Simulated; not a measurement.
# O4S3K, a composed functional: a self-consistent calculation at fixed positions

Program: an electronic-structure code (development build), plane waves with its own PAW datasets. The cell is a known structure type with other elements put in, at an estimated volume. It was generated, and needn't be a real material.

## Input

Lengths are in Å, energies in eV and positions fractional. Keys for the starting density, mixing and convergence are left out.

```yaml
crystal:
  lattice:
    - [3.693602, 0.0, 0.0]
    - [0.0, 3.693602, 0.0]
    - [0.0, 0.0, 8.933466]
  atoms:
    - { symbol: O, position: [0.0, 0.5, 0.16146] }
    - { symbol: O, position: [0.5, 0.0, 0.16146] }
    - { symbol: O, position: [0.0, 0.5, 0.83854] }
    - { symbol: O, position: [0.5, 0.0, 0.83854] }
    - { symbol: S, position: [0.5, 0.5, 0.0] }
    - { symbol: S, position: [0.0, 0.0, 0.30109] }
    - { symbol: S, position: [0.0, 0.0, 0.69891] }
    - { symbol: K, position: [0.5, 0.5, 0.5] }
kpoints:
  mp_grid: { grid: [5, 5, 2], shift: [0.0, 0.0, 0.0] }
magnetization:
  spin_polarized: false
scf:
  occupations: { method: fermi_dirac }
  lower_state_search: "off"
hamiltonian:
  pseudopotentials: { kind: paw }
  xc: { exchange: r2scan, correlation: pbe }
total_charge: 2
basis:
  ecutwfc: 500
```

## Result

- Free energy: -6526.7677 eV per cell, -815.8460 eV per atom (its zero depends on the PAW datasets)
- Energy extrapolated to zero smearing: -6526.7002 eV per cell
- Valence electrons: 49
- k-points at the start of the run: 12
- Spin: not polarised

Electrons near each atom are the smooth valence density's integral over a sphere (radii in Å: O 0.95, S 1.32, K 1.40). The spheres may overlap, only waves up to 11 Å⁻¹ are summed, and the values aren't ionic charges.

| Atom | Electrons |
|---|---|
| O 1 | 5.25 |
| O 2 | 5.25 |
| O 3 | 5.25 |
| O 4 | 5.25 |
| S 5 | 4.39 |
| S 6 | 4.69 |
| S 7 | 4.69 |
| K 8 | 7.81 |

Long-wave Fourier components of the smooth valence density, as its integral over the cell times exp(-iG·r), in electrons:

| h k l | d, Å | Re | Im |
|---|---|---|---|
| 0 0 1 | 8.934 | 6.01 | 0.00 |
| 0 0 2 | 4.467 | -5.03 | 0.00 |
| 0 1 0 | 3.694 | -2.64 | 0.00 |
| 1 0 0 | 3.694 | -2.64 | 0.00 |
| 0 1 1 | 3.413 | 0.95 | 0.00 |
| 0 1 -1 | 3.413 | 0.95 | 0.00 |
| 1 0 1 | 3.413 | 0.95 | 0.00 |
| 1 0 -1 | 3.413 | 0.95 | 0.00 |
| 0 0 3 | 2.978 | -15.9 | 0.00 |
| 0 1 2 | 2.846 | -10.1 | 0.00 |
| 0 1 -2 | 2.846 | -10.1 | 0.00 |
| 1 0 2 | 2.846 | -10.1 | 0.00 |
| 1 0 -2 | 2.846 | -10.1 | 0.00 |
| 1 1 0 | 2.612 | -5.79 | 0.00 |

This state isn't known to be the ground state.
